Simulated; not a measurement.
# Li2La2F8, a composed functional: a self-consistent calculation at fixed positions

Program: an electronic-structure code (development build), plane waves with its own PAW datasets. The cell is a known structure type with other elements put in, then strained and with its atoms displaced. It was generated, and needn't be a real material.

## Input

Lengths are in Å, energies in eV and positions fractional. Keys for the starting density, mixing and convergence are left out.

```yaml
crystal:
  lattice:
    - [-0.021987, 5.335576, -0.042395]
    - [5.353766, -0.021987, -0.015934]
    - [2.682321, 2.700515, -5.5294]
  atoms:
    - { symbol: Li, position: [0.397259, 0.123464, 0.747839] }
    - { symbol: Li, position: [0.609389, 0.865941, 0.287889] }
    - { symbol: La, position: [0.890368, 0.646235, 0.742981] }
    - { symbol: La, position: [0.115956, 0.392467, 0.232216] }
    - { symbol: F, position: [0.865806, 0.687714, 0.076628] }
    - { symbol: F, position: [0.173249, 0.032194, 0.589001] }
    - { symbol: F, position: [0.524792, 0.244186, 0.090708] }
    - { symbol: F, position: [0.759715, 0.389778, 0.560701] }
    - { symbol: F, position: [0.090665, 0.309512, 0.924107] }
    - { symbol: F, position: [0.826336, 0.961662, 0.422912] }
    - { symbol: F, position: [0.47541, 0.753606, 0.921974] }
    - { symbol: F, position: [0.275407, 0.628682, 0.422348] }
kpoints:
  mp_grid: { grid: [4, 4, 4], shift: [0.5, 0.5, 0.0] }
magnetization:
  spin_polarized: false
scf:
  occupations: { method: cold, width: 0.0142 }
  lower_state_search: "off"
hamiltonian:
  pseudopotentials: { kind: paw }
  xc: { exchange: rpw86, correlation: lda }
basis:
  ecutwfc: 420
```

## Result

- Free energy: -19780.2762 eV per cell, -1648.3563 eV per atom (its zero depends on the PAW datasets)
- Energy extrapolated to zero smearing: -19780.2762 eV per cell
- Valence electrons: 84
- k-points at the start of the run: 32
- Spin: not polarised

Electrons near each atom are the smooth valence density's integral over a sphere (radii in Å: Li 1.40, La 1.40, F 0.96). The spheres may overlap, only waves up to 11 Å⁻¹ are summed, and the values aren't ionic charges.

| Atom | Electrons |
|---|---|
| Li 1 | 3.01 |
| Li 2 | 3.43 |
| La 3 | 8.43 |
| La 4 | 8.34 |
| F 5 | 6.79 |
| F 6 | 6.79 |
| F 7 | 6.76 |
| F 8 | 6.78 |
| F 9 | 6.78 |
| F 10 | 6.80 |
| F 11 | 6.80 |
| F 12 | 6.78 |

Long-wave Fourier components of the smooth valence density, as its integral over the cell times exp(-iG·r), in electrons:

| h k l | d, Å | Re | Im |
|---|---|---|---|
| 0 0 1 | 5.500 | -0.37 | -0.61 |
| 1 0 1 | 4.830 | -7.39 | 1.53 |
| 0 1 1 | 4.825 | -9.61 | 0.50 |
| 0 1 0 | 4.802 | -7.82 | 2.03 |
| 1 0 0 | 4.770 | 9.27 | 1.32 |
| 1 -1 0 | 3.795 | 0.52 | 0.73 |
| 1 1 1 | 3.763 | -2.08 | -0.71 |
| 1 -1 1 | 3.134 | 11.4 | 1.19 |
| 1 1 2 | 3.128 | 12.6 | -1.10 |
| 1 -1 -1 | 3.113 | -8.13 | 0.23 |
| 1 1 0 | 3.084 | -9.77 | -1.57 |
| 1 0 2 | 3.044 | 4.63 | 0.67 |
| 0 1 2 | 3.034 | -8.92 | 0.77 |
| 0 1 -1 | 3.017 | -6.36 | -2.46 |

This state isn't known to be the ground state.
